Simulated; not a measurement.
# YSi2Pt2, r2SCAN: a self-consistent calculation at fixed positions

Program: an electronic-structure code (development build), plane waves with its own PAW datasets. The cell is a known structure type with other elements put in, at an estimated volume. It was generated, and needn't be a real material.

## Input

Lengths are in Å, energies in eV and positions fractional. Keys for the starting density, mixing and convergence are left out.

```yaml
crystal:
  lattice:
    - [0.0, 4.181138, 0.0]
    - [4.181138, 0.0, 0.0]
    - [2.090569, 2.090569, -4.95574]
  atoms:
    - { symbol: "Y", position: [0.0, 0.0, 0.0] }
    - { symbol: Si, position: [0.375, 0.375, 0.25] }
    - { symbol: Si, position: [0.625, 0.625, 0.75] }
    - { symbol: Pt, position: [0.75, 0.25, 0.5] }
    - { symbol: Pt, position: [0.25, 0.75, 0.5] }
kpoints:
  mp_grid: { grid: [5, 5, 4], shift: [0.5, 0.5, 0.0] }
magnetization:
  spin_polarized: false
scf:
  occupations: { method: methfessel_paxton, width: 0.0682 }
  lower_state_search: "off"
hamiltonian:
  pseudopotentials: { kind: paw }
  xc: r2scan
basis:
  ecutwfc: 500
```

## Result

- Free energy: -30216.8515 eV per cell, -6043.3703 eV per atom (its zero depends on the PAW datasets)
- Energy extrapolated to zero smearing: -30216.8514 eV per cell
- Valence electrons: 55
- k-points at the start of the run: 33
- Spin: not polarised

Electrons near each atom are the smooth valence density's integral over a sphere (radii in Å: Y 1.40, Si 1.40, Pt 1.40). The spheres may overlap, only waves up to 11 Å⁻¹ are summed, and the values aren't ionic charges.

| Atom | Electrons |
|---|---|
| Y 1 | 8.78 |
| Si 2 | 3.83 |
| Si 3 | 3.83 |
| Pt 4 | 17.32 |
| Pt 5 | 17.32 |

Long-wave Fourier components of the smooth valence density, as the integral over the cell of the density times exp(-iG·r), in electrons:

| h k l | d, Å | Re | Im |
|---|---|---|---|
| 0 0 1 | 4.956 | -21.6 | 0.00 |
| 0 1 0 | 3.852 | 4.04 | 0.00 |
| 0 1 1 | 3.852 | 4.04 | 0.00 |
| 1 0 0 | 3.852 | 4.04 | 0.00 |
| 1 0 1 | 3.852 | 4.04 | 0.00 |
| 1 1 1 | 2.957 | -14.4 | 0.00 |
| 1 -1 0 | 2.957 | -14.4 | 0.00 |
| 0 1 2 | 2.592 | 5.18 | 0.00 |
| 0 1 -1 | 2.592 | 5.16 | 0.00 |
| 1 0 2 | 2.592 | 5.18 | 0.00 |
| 1 0 -1 | 2.592 | 5.16 | 0.00 |
| 1 1 0 | 2.539 | 22.4 | 0.00 |
| 1 1 2 | 2.539 | 22.4 | 0.00 |
| 1 -1 1 | 2.539 | 22.4 | 0.00 |

This state isn't known to be the ground state.
